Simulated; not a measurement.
# MnO5MoBa2, r2SCAN50: a self-consistent calculation at fixed positions

Program: an electronic-structure code (development build), plane waves with its own PAW datasets. The cell is a crystal's, with a point defect. It was generated, and needn't be a real material.

## Input

Lengths are in Å, energies in eV and positions fractional. Keys for the starting density, mixing and convergence are left out.

```yaml
crystal:
  lattice:
    - [0.023428, 4.005037, 4.035551]
    - [4.119449, -0.029883, 4.088862]
    - [4.149594, 4.088493, -0.060028]
  atoms:
    - { symbol: Mn, position: [0.012416, 0.010319, 0.966879] }
    - { symbol: O, position: [0.730803, 0.258462, 0.263384] }
    - { symbol: O, position: [0.263146, 0.733712, 0.746607] }
    - { symbol: O, position: [0.740537, 0.271731, 0.735337] }
    - { symbol: O, position: [0.267181, 0.295546, 0.710765] }
    - { symbol: O, position: [0.747525, 0.717316, 0.268801] }
    - { symbol: Mo, position: [0.480647, 0.50416, 0.539499] }
    - { symbol: Ba, position: [0.270433, 0.265189, 0.255729] }
    - { symbol: Ba, position: [0.745379, 0.780638, 0.749899] }
kpoints:
  mp_grid: { grid: [2, 2, 2], shift: [0, 0, 0] }
magnetization:
  spin_polarized: false
scf:
  occupations: { method: cold, width: 0.1828 }
hamiltonian:
  pseudopotentials: { kind: paw }
  xc: r2scan50
basis:
  ecutwfc: 500
```

## Result

The hybrid ran on the mesh above. Its free energy and density were then corrected to a 4×4×4 mesh, by adding the change that an r2SCAN run showed between the two meshes.

- Free energy: -23637.5399 eV per cell, -2626.3933 eV per atom (its zero depends on the PAW datasets)
- Valence electrons: 79
- k-points at the start of the run: 8
- Spin: not polarised

Electrons near each atom are the smooth valence density's integral over a sphere (radii in Å: Mn 1.40, O 0.95, Mo 1.40, Ba 1.40). The spheres may overlap, only waves up to 11 Å⁻¹ are summed, and the values aren't ionic charges.

| Atom | Electrons |
|---|---|
| Mn 1 | 14.43 |
| O 2 | 5.69 |
| O 3 | 5.85 |
| O 4 | 5.81 |
| O 5 | 5.89 |
| O 6 | 5.74 |
| Mo 7 | 13.88 |
| Ba 8 | 7.36 |
| Ba 9 | 7.35 |

Long-wave Fourier components of the smooth valence density, as its integral over the cell times exp(-iG·r), in electrons:

| h k l | d, Å | Re | Im |
|---|---|---|---|
| 0 0 1 | 4.792 | -0.91 | 10.3 |
| 0 1 0 | 4.745 | -1.36 | -6.05 |
| 1 1 1 | 4.699 | 1.27 | 7.74 |
| 1 0 0 | 4.663 | -0.67 | 3.53 |
| 0 1 1 | 4.122 | 15.9 | 1.03 |
| 1 1 0 | 4.091 | 16.8 | 2.13 |
| 1 0 1 | 4.060 | 26.7 | 0.36 |
| 0 1 -1 | 2.923 | 19.9 | 0.35 |
| 1 1 2 | 2.912 | 18.3 | -1.43 |
| 1 0 -1 | 2.906 | 9.93 | -0.20 |
| 1 2 1 | 2.902 | 10.6 | -3.81 |
| 1 -1 0 | 2.874 | 19.1 | 0.66 |
| 2 1 1 | 2.843 | 18.8 | -1.36 |
| 0 1 2 | 2.497 | 3.84 | 10.1 |

This state isn't known to be the ground state.
